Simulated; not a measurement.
# In8Pt2, r2SCAN: a self-consistent calculation at fixed positions

Program: an electronic-structure code (development build), plane waves with its own PAW datasets. The cell is a known structure type with other elements put in, at an estimated volume, with no exact symmetry. It was generated, and needn't be a real material.

## Input

Lengths are in Å, energies in eV and positions fractional. Keys for the starting density, mixing and convergence are left out.

```yaml
crystal:
  lattice:
    - [6.38750333, -0.00579577, 0.03680768]
    - [-0.00579577, 6.42166328, 0.06385694]
    - [0.03301909, 0.05728435, 5.58198544]
  atoms:
    - { symbol: In, position: [0.161986, 0.62143, 0.291155] }
    - { symbol: In, position: [0.326692, 0.122712, 0.216622] }
    - { symbol: In, position: [0.819003, 0.279557, 0.216944] }
    - { symbol: In, position: [0.717989, 0.811818, 0.237904] }
    - { symbol: In, position: [0.166197, 0.346024, 0.731165] }
    - { symbol: In, position: [0.333129, 0.829308, 0.773598] }
    - { symbol: In, position: [0.831942, 0.696063, 0.785538] }
    - { symbol: In, position: [0.658507, 0.18332, 0.778313] }
    - { symbol: Pt, position: [0.008131, 0.013058, 0.99579] }
    - { symbol: Pt, position: [0.444449, 0.476294, 0.981813] }
kpoints:
  mp_grid: { grid: [3, 3, 3], shift: [0.0, 0.0, 0.0] }
magnetization:
  spin_polarized: false
scf:
  occupations: { method: fermi_dirac, width: 0.0307 }
  lower_state_search: "off"
hamiltonian:
  pseudopotentials: { kind: paw }
  xc: r2scan
basis:
  ecutwfc: 500
```

## Result

- Free energy: -69968.7086 eV per cell, -6996.8709 eV per atom (its zero depends on the PAW datasets)
- Energy extrapolated to zero smearing: -69968.7013 eV per cell
- Valence electrons: 140
- k-points at the start of the run: 14
- Spin: not polarised

Electrons near each atom are the smooth valence density's integral over a sphere (radii in Å: In 1.40, Pt 1.40). The spheres may overlap, only waves up to 11 Å⁻¹ are summed, and the values aren't ionic charges.

| Atom | Electrons |
|---|---|
| In 1 | 11.46 |
| In 2 | 11.58 |
| In 3 | 11.61 |
| In 4 | 11.52 |
| In 5 | 11.61 |
| In 6 | 11.53 |
| In 7 | 11.51 |
| In 8 | 11.56 |
| Pt 9 | 17.41 |
| Pt 10 | 17.28 |

Long-wave Fourier components of the smooth valence density, as its integral over the cell times exp(-iG·r), in electrons:

| h k l | d, Å | Re | Im |
|---|---|---|---|
| 0 1 0 | 6.421 | 2.07 | -3.46 |
| 1 0 0 | 6.387 | 3.56 | -4.87 |
| 0 0 1 | 5.581 | 37.9 | 2.41 |
| 1 -1 0 | 4.533 | 11.3 | 4.44 |
| 1 1 0 | 4.524 | 8.75 | 9.97 |
| 0 1 1 | 4.255 | 3.72 | -8.21 |
| 1 0 1 | 4.227 | 0.85 | -3.76 |
| 1 0 -1 | 4.178 | -4.39 | 4.51 |
| 0 1 -1 | 4.171 | 5.50 | -1.66 |
| 1 1 1 | 3.554 | 22.2 | 2.85 |
| 1 -1 -1 | 3.529 | 23.9 | -1.83 |
| 1 -1 1 | 3.508 | 24.3 | -0.46 |
| 1 1 -1 | 3.476 | 22.7 | -0.58 |
| 0 2 0 | 3.210 | -8.64 | -2.71 |

This state isn't known to be the ground state.
